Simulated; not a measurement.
# Pt4Yb4S4, PBE: a self-consistent calculation at fixed positions

Program: an electronic-structure code (development build), plane waves with its own PAW datasets. The cell is a known structure type with other elements put in, then strained and with its atoms displaced. It was generated, and needn't be a real material.

## Input

Lengths are in Å, energies in eV and positions fractional. Keys for the starting density, mixing and convergence are left out.

```yaml
crystal:
  lattice:
    - [6.30076, -0.008117, 0.052545]
    - [-0.008117, 6.190754, 0.131048]
    - [0.052545, 0.131048, 6.120377]
  atoms:
    - { symbol: Pt, position: [0.997823, 0.993501, 0.009455] }
    - { symbol: Pt, position: [0.497663, 0.992087, 0.499434] }
    - { symbol: Pt, position: [0.503658, 0.508114, 0.997537] }
    - { symbol: Pt, position: [0.008886, 0.481646, 0.508333] }
    - { symbol: Yb, position: [0.632779, 0.610097, 0.606984] }
    - { symbol: Yb, position: [0.894229, 0.40682, 0.105934] }
    - { symbol: Yb, position: [0.109162, 0.888804, 0.383715] }
    - { symbol: Yb, position: [0.367932, 0.107248, 0.890017] }
    - { symbol: S, position: [0.391839, 0.381588, 0.390383] }
    - { symbol: S, position: [0.103277, 0.607374, 0.889544] }
    - { symbol: S, position: [0.892288, 0.109539, 0.597769] }
    - { symbol: S, position: [0.620157, 0.887554, 0.101302] }
kpoints:
  mp_grid: { grid: [3, 3, 3], shift: [0.5, 0.5, 0.0] }
magnetization:
  spin_polarized: false
scf:
  occupations: { method: fermi_dirac }
  lower_state_search: "off"
hamiltonian:
  pseudopotentials: { kind: paw }
  xc: pbe
basis:
  ecutwfc: 420
```

## Result

- Free energy: -108884.6543 eV per cell, -9073.7212 eV per atom (its zero depends on the PAW datasets)
- Energy extrapolated to zero smearing: -108884.3275 eV per cell
- Valence electrons: 192
- k-points at the start of the run: 14
- Spin: not polarised

Electrons near each atom are the smooth valence density's integral over a sphere (radii in Å: Pt 1.40, Yb 1.40, S 1.32). The spheres may overlap, only waves up to 11 Å⁻¹ are summed, and the values aren't ionic charges.

| Atom | Electrons |
|---|---|
| Pt 1 | 17.22 |
| Pt 2 | 17.13 |
| Pt 3 | 17.12 |
| Pt 4 | 17.18 |
| Yb 5 | 22.41 |
| Yb 6 | 22.52 |
| Yb 7 | 22.49 |
| Yb 8 | 22.36 |
| S 9 | 5.35 |
| S 10 | 5.54 |
| S 11 | 5.44 |
| S 12 | 5.39 |

Long-wave Fourier components of the smooth valence density, as its integral over the cell times exp(-iG·r), in electrons:

| h k l | d, Å | Re | Im |
|---|---|---|---|
| 1 0 0 | 6.300 | 4.97 | -0.44 |
| 0 1 0 | 6.186 | -1.03 | 2.48 |
| 0 0 1 | 6.116 | 0.57 | -0.52 |
| 0 1 1 | 4.445 | 0.69 | -28.4 |
| 1 0 1 | 4.426 | 0.48 | -31.1 |
| 1 -1 0 | 4.421 | 2.72 | -32.7 |
| 1 1 0 | 4.407 | -5.43 | -35.0 |
| 1 0 -1 | 4.351 | 1.43 | 27.0 |
| 0 1 -1 | 4.260 | -2.28 | -25.0 |
| 1 1 1 | 3.649 | 14.3 | -17.8 |
| 1 -1 -1 | 3.615 | 12.2 | -16.6 |
| 1 -1 1 | 3.552 | 12.4 | 12.0 |
| 1 1 -1 | 3.506 | 8.14 | 17.0 |
| 2 0 0 | 3.150 | 52.0 | -1.37 |

This state isn't known to be the ground state.
